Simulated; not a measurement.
# Pt4In4Sr4, PBE: a self-consistent calculation at fixed positions

Program: an electronic-structure code (development build), plane waves with its own PAW datasets. The cell is a known structure type with other elements put in, then strained and with its atoms displaced. It was generated, and needn't be a real material.

## Input

Lengths are in Å, energies in eV and positions fractional. Keys for the starting density, mixing and convergence are left out.

```yaml
crystal:
  lattice:
    - [7.450434, -0.054111, 0.044789]
    - [-0.033334, 4.646424, 0.031587]
    - [0.046868, 0.053657, 7.793237]
  atoms:
    - { symbol: Pt, position: [0.271169, 0.234111, 0.405526] }
    - { symbol: Pt, position: [0.160338, 0.741188, 0.878869] }
    - { symbol: Pt, position: [0.774694, 0.240441, 0.085303] }
    - { symbol: Pt, position: [0.690256, 0.7267, 0.608345] }
    - { symbol: In, position: [0.126681, 0.245401, 0.051561] }
    - { symbol: In, position: [0.342199, 0.762186, 0.583967] }
    - { symbol: In, position: [0.678877, 0.244725, 0.413254] }
    - { symbol: In, position: [0.841065, 0.760326, 0.935925] }
    - { symbol: Sr, position: [0.010019, 0.288128, 0.717138] }
    - { symbol: Sr, position: [0.496813, 0.725266, 0.162446] }
    - { symbol: Sr, position: [0.515928, 0.312878, 0.791823] }
    - { symbol: Sr, position: [0.002357, 0.72846, 0.317945] }
kpoints:
  mp_grid: { grid: [3, 4, 3], shift: [0.5, 0.5, 0.0] }
magnetization:
  spin_polarized: false
scf:
  occupations: { method: fermi_dirac }
  lower_state_search: "off"
hamiltonian:
  pseudopotentials: { kind: paw }
  xc: pbe
basis:
  ecutwfc: 420
```

## Result

- Free energy: -86666.0035 eV per cell, -7222.1670 eV per atom (its zero depends on the PAW datasets)
- Energy extrapolated to zero smearing: -86665.8935 eV per cell
- Valence electrons: 164
- k-points at the start of the run: 18
- Spin: not polarised

Electrons near each atom are the smooth valence density's integral over a sphere (radii in Å: Pt 1.40, In 1.40, Sr 1.40). The spheres may overlap, only waves up to 11 Å⁻¹ are summed, and the values aren't ionic charges.

| Atom | Electrons |
|---|---|
| Pt 1 | 16.98 |
| Pt 2 | 17.27 |
| Pt 3 | 17.18 |
| Pt 4 | 17.10 |
| In 5 | 11.73 |
| In 6 | 11.74 |
| In 7 | 11.61 |
| In 8 | 11.93 |
| Sr 9 | 8.31 |
| Sr 10 | 8.11 |
| Sr 11 | 8.25 |
| Sr 12 | 8.14 |

Long-wave Fourier components of the smooth valence density, as its integral over the cell times exp(-iG·r), in electrons:

| h k l | d, Å | Re | Im |
|---|---|---|---|
| 0 0 1 | 7.792 | 2.78 | 6.46 |
| 1 0 0 | 7.449 | 6.24 | 3.61 |
| 1 0 1 | 5.418 | 27.3 | 7.05 |
| 1 0 -1 | 5.352 | 22.7 | 4.90 |
| 0 1 0 | 4.646 | -4.87 | 0.38 |
| 0 1 1 | 4.015 | -26.1 | -5.78 |
| 1 -1 0 | 3.968 | 0.23 | -1.01 |
| 0 1 -1 | 3.966 | 26.1 | 3.76 |
| 1 1 0 | 3.917 | 2.28 | -2.68 |
| 0 0 2 | 3.896 | 19.6 | 1.94 |
| 2 0 0 | 3.725 | -29.9 | -14.7 |
| 1 -1 -1 | 3.544 | -11.6 | 0.27 |
| 1 -1 1 | 3.528 | -9.11 | 3.25 |
| 1 1 1 | 3.525 | 14.1 | 6.22 |

This state isn't known to be the ground state.
